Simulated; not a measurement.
# Sr4Sn2S8, PBEsol: a self-consistent calculation at fixed positions

Program: an electronic-structure code (development build), plane waves with its own PAW datasets. The cell is a slab in vacuum. It was generated, and needn't be a real material.

## Input

Lengths are in Å, energies in eV and positions fractional. Keys for the starting density, mixing and convergence are left out.

```yaml
crystal:
  lattice:
    - [6.512821, 0.0, 0.0]
    - [-2.191215, -11.485724, 0.0]
    - [0.0, 0.0, 17.73796463]
  atoms:
    - { symbol: Sr, position: [0.121204, 0.095856, 0.45326526] }
    - { symbol: Sr, position: [0.993828, 0.738854, 0.59079711] }
    - { symbol: Sr, position: [0.773653, 0.341499, 0.47182464] }
    - { symbol: Sr, position: [0.428058, 0.802204, 0.41078656] }
    - { symbol: Sn, position: [0.317118, 0.496438, 0.58163522] }
    - { symbol: Sn, position: [0.684527, 0.989427, 0.59892918] }
    - { symbol: S, position: [0.610487, 0.10904, 0.40107082] }
    - { symbol: S, position: [0.919683, 0.198388, 0.58705312] }
    - { symbol: S, position: [0.446414, 0.665133, 0.58120772] }
    - { symbol: S, position: [0.04194, 0.602494, 0.41651797] }
    - { symbol: S, position: [0.317401, 0.367416, 0.47151398] }
    - { symbol: S, position: [0.312265, 0.975507, 0.58315618] }
    - { symbol: S, position: [0.885843, 0.478966, 0.59626156] }
    - { symbol: S, position: [0.814928, 0.874991, 0.49782543] }
kpoints:
  mp_grid: { grid: [3, 2, 1], shift: [0.5, 0.0, 0.0] }
magnetization:
  spin_polarized: false
scf:
  occupations: { method: fermi_dirac }
hamiltonian:
  pseudopotentials: { kind: paw }
  xc: pbesol
basis:
  ecutwfc: 420
efield:
  axis: 3
  dipole_correction: true
```

## Result

- Free energy: -32956.2756 eV per cell, -2354.0197 eV per atom (its zero depends on the PAW datasets)
- Energy extrapolated to zero smearing: -32956.0645 eV per cell
- Valence electrons: 116
- k-points at the start of the run: 4
- Spin: not polarised

Electrons near each atom are the smooth valence density's integral over a sphere (radii in Å: Sr 1.40, Sn 1.40, S 1.32). The spheres may overlap, only waves up to 11 Å⁻¹ are summed, and the values aren't ionic charges.

| Atom | Electrons |
|---|---|
| Sr 1 | 7.96 |
| Sr 2 | 8.01 |
| Sr 3 | 8.03 |
| Sr 4 | 7.92 |
| Sn 5 | 12.54 |
| Sn 6 | 12.18 |
| S 7 | 5.10 |
| S 8 | 5.13 |
| S 9 | 5.64 |
| S 10 | 5.03 |
| S 11 | 5.19 |
| S 12 | 5.23 |
| S 13 | 5.15 |
| S 14 | 5.35 |

Long-wave Fourier components of the smooth valence density, as its integral over the cell times exp(-iG·r), in electrons:

| h k l | d, Å | Re | Im |
|---|---|---|---|
| 0 0 1 | 17.738 | -99.9 | 15.0 |
| 0 1 0 | 11.486 | 3.77 | 4.41 |
| 0 1 1 | 9.641 | -6.65 | -4.85 |
| 0 1 -1 | 9.641 | 1.51 | -0.14 |
| 0 0 2 | 8.869 | 59.6 | -22.8 |
| 0 1 2 | 7.020 | 6.86 | 1.76 |
| 0 1 -2 | 7.020 | -7.29 | -6.41 |
| 1 0 0 | 6.397 | 0.66 | 0.93 |
| 1 -1 0 | 6.096 | -11.5 | 19.3 |
| 1 0 1 | 6.018 | -3.86 | 1.94 |
| 1 0 -1 | 6.018 | 1.28 | -2.55 |
| 0 0 3 | 5.913 | -13.4 | 20.3 |
| 1 -1 1 | 5.765 | 0.38 | -13.3 |
| 1 -1 -1 | 5.765 | 15.2 | -18.7 |

This state isn't known to be the ground state.
